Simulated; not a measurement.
# Ce2Cu2Pd2, PBE: a self-consistent calculation at fixed positions

Program: an electronic-structure code (development build), plane waves with its own PAW datasets. The cell is a known structure type with other elements put in, at an estimated volume. It was generated, and needn't be a real material.

## Input

Lengths are in Å, energies in eV and positions fractional. Keys for the starting density, mixing and convergence are left out.

```yaml
crystal:
  lattice:
    - [2.2004609, 3.81130867, 0.0]
    - [-2.2004609, 3.81130867, 0.0]
    - [0.0, 0.0, 7.18373543]
  atoms:
    - { symbol: Ce, position: [0.0, 0.0, 0.02326] }
    - { symbol: Ce, position: [0.0, 0.0, 0.52326] }
    - { symbol: Cu, position: [0.6667, 0.6666, 0.8014] }
    - { symbol: Cu, position: [0.3334, 0.3333, 0.3014] }
    - { symbol: Pd, position: [0.6667, 0.6666, 0.22] }
    - { symbol: Pd, position: [0.3334, 0.3333, 0.72] }
kpoints:
  mp_grid: { grid: [5, 5, 3], shift: [0.0, 0.0, 0.0] }
magnetization:
  spin_polarized: true
scf:
  occupations: { method: fermi_dirac }
hamiltonian:
  pseudopotentials: { kind: paw }
  xc: pbe
basis:
  ecutwfc: 420
```

## Result

- Free energy: -40349.9207 eV per cell, -6724.9868 eV per atom (its zero depends on the PAW datasets)
- Energy extrapolated to zero smearing: -40349.6960 eV per cell
- Valence electrons: 98
- k-points at the start of the run: 24
- Spin: collinear
- Total spin moment of the cell: about 1.5 μB

Electrons near each atom are the smooth valence density's integral over a sphere (radii in Å: Ce 1.40, Cu 1.40, Pd 1.40). The spheres may overlap, only waves up to 11 Å⁻¹ are summed, and the values aren't ionic charges. The spin moments are the program's own, from other spheres that don't overlap.

| Atom | Electrons | Spin moment, μB |
|---|---|---|
| Ce 1 | 9.38 | 0.62 |
| Ce 2 | 9.38 | 0.62 |
| Cu 3 | 18.60 | 0.01 |
| Cu 4 | 18.60 | 0.01 |
| Pd 5 | 17.42 | -0.01 |
| Pd 6 | 17.42 | -0.01 |

Long-wave Fourier components of the smooth valence density, as its integral over the cell times exp(-iG·r), in electrons:

| h k l | d, Å | Re | Im |
|---|---|---|---|
| 0 1 0 | 3.811 | -16.9 | -0.01 |
| 1 0 0 | 3.811 | -16.9 | 0.01 |
| 1 1 0 | 3.811 | -16.9 | 0.00 |
| 0 0 2 | 3.592 | -38.2 | 5.67 |
| 0 1 1 | 3.367 | -3.55 | 12.5 |
| 0 1 -1 | 3.367 | 3.55 | 12.5 |
| 1 0 1 | 3.367 | -3.55 | 12.5 |
| 1 0 -1 | 3.367 | 3.55 | 12.5 |
| 1 1 1 | 3.367 | 3.55 | -12.5 |
| 1 1 -1 | 3.367 | -3.55 | -12.5 |
| 0 1 2 | 2.614 | 27.1 | -6.40 |
| 0 1 -2 | 2.614 | 27.1 | 6.41 |
| 1 0 2 | 2.614 | 27.1 | -6.41 |
| 1 0 -2 | 2.614 | 27.1 | 6.40 |

This state isn't known to be the ground state. An open f shell has many self-consistent states, and a run often ends in a higher one.
